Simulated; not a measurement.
# Te8Rb2Gd2, PBE: a self-consistent calculation at fixed positions

Program: an electronic-structure code (development build), plane waves with its own PAW datasets. The cell is a slab in vacuum. It was generated, and needn't be a real material.

## Input

Lengths are in Å, energies in eV and positions fractional. Keys for the starting density, mixing and convergence are left out.

```yaml
crystal:
  lattice:
    - [9.014092, 0.0, 0.0]
    - [-0.288325, 6.80363, 0.0]
    - [0.0, 0.0, 16.848586]
  atoms:
    - { symbol: Te, position: [0.321521, 0.561432, 0.240938] }
    - { symbol: Te, position: [0.317944, 0.408906, 0.042759] }
    - { symbol: Te, position: [0.350376, 0.881266, 0.371532] }
    - { symbol: Te, position: [0.282716, 0.103773, 0.171904] }
    - { symbol: Te, position: [0.72678, 0.581359, 0.368575] }
    - { symbol: Te, position: [0.698023, 0.391505, 0.165973] }
    - { symbol: Te, position: [0.7123, 0.917235, 0.249531] }
    - { symbol: Te, position: [0.690503, 0.092537, 0.037322] }
    - { symbol: Rb, position: [0.981917, 0.23144, 0.293534] }
    - { symbol: Rb, position: [0.014155, 0.789629, 0.113942] }
    - { symbol: Gd, position: [0.4939, 0.252815, 0.325959] }
    - { symbol: Gd, position: [0.493924, 0.779553, 0.105425] }
kpoints:
  mp_grid: { grid: [2, 3, 1], shift: [0.5, 0.5, 0.0] }
magnetization:
  spin_polarized: false
scf:
  occupations: { method: fermi_dirac, width: 0.0147 }
  lower_state_search: "off"
hamiltonian:
  pseudopotentials: { kind: paw }
  xc: pbe
basis:
  ecutwfc: 420
```

## Result

- Free energy: -81030.8689 eV per cell, -6752.5724 eV per atom (its zero depends on the PAW datasets)
- Energy extrapolated to zero smearing: -81030.8532 eV per cell
- Valence electrons: 182
- k-points at the start of the run: 3
- Spin: not polarised

Electrons near each atom are the smooth valence density's integral over a sphere (radii in Å: Te 1.40, Rb 1.40, Gd 1.40). The spheres may overlap, only waves up to 11 Å⁻¹ are summed, and the values aren't ionic charges.

| Atom | Electrons |
|---|---|
| Te 1 | 14.06 |
| Te 2 | 14.02 |
| Te 3 | 14.05 |
| Te 4 | 14.06 |
| Te 5 | 14.04 |
| Te 6 | 13.99 |
| Te 7 | 14.03 |
| Te 8 | 14.07 |
| Rb 9 | 7.48 |
| Rb 10 | 7.46 |
| Gd 11 | 15.83 |
| Gd 12 | 15.81 |

Long-wave Fourier components of the smooth valence density, as its integral over the cell times exp(-iG·r), in electrons:

| h k l | d, Å | Re | Im |
|---|---|---|---|
| 0 0 1 | 16.849 | 35.1 | -130 |
| 1 0 0 | 9.006 | -57.7 | 2.61 |
| 0 0 2 | 8.424 | -32.2 | -17.9 |
| 1 0 1 | 7.942 | -7.79 | 36.5 |
| 1 0 -1 | 7.942 | -11.0 | -41.7 |
| 0 1 0 | 6.804 | 2.70 | -4.49 |
| 0 1 1 | 6.309 | 2.36 | -9.48 |
| 0 1 -1 | 6.309 | 5.08 | -7.13 |
| 1 0 2 | 6.152 | -1.23 | 0.51 |
| 1 0 -2 | 6.152 | 9.66 | -1.54 |
| 0 0 3 | 5.616 | 21.0 | -20.2 |
| 1 -1 0 | 5.543 | -0.37 | 3.15 |
| 1 1 0 | 5.321 | 0.77 | 3.21 |
| 0 1 2 | 5.293 | 1.03 | -1.60 |

This state isn't known to be the ground state.
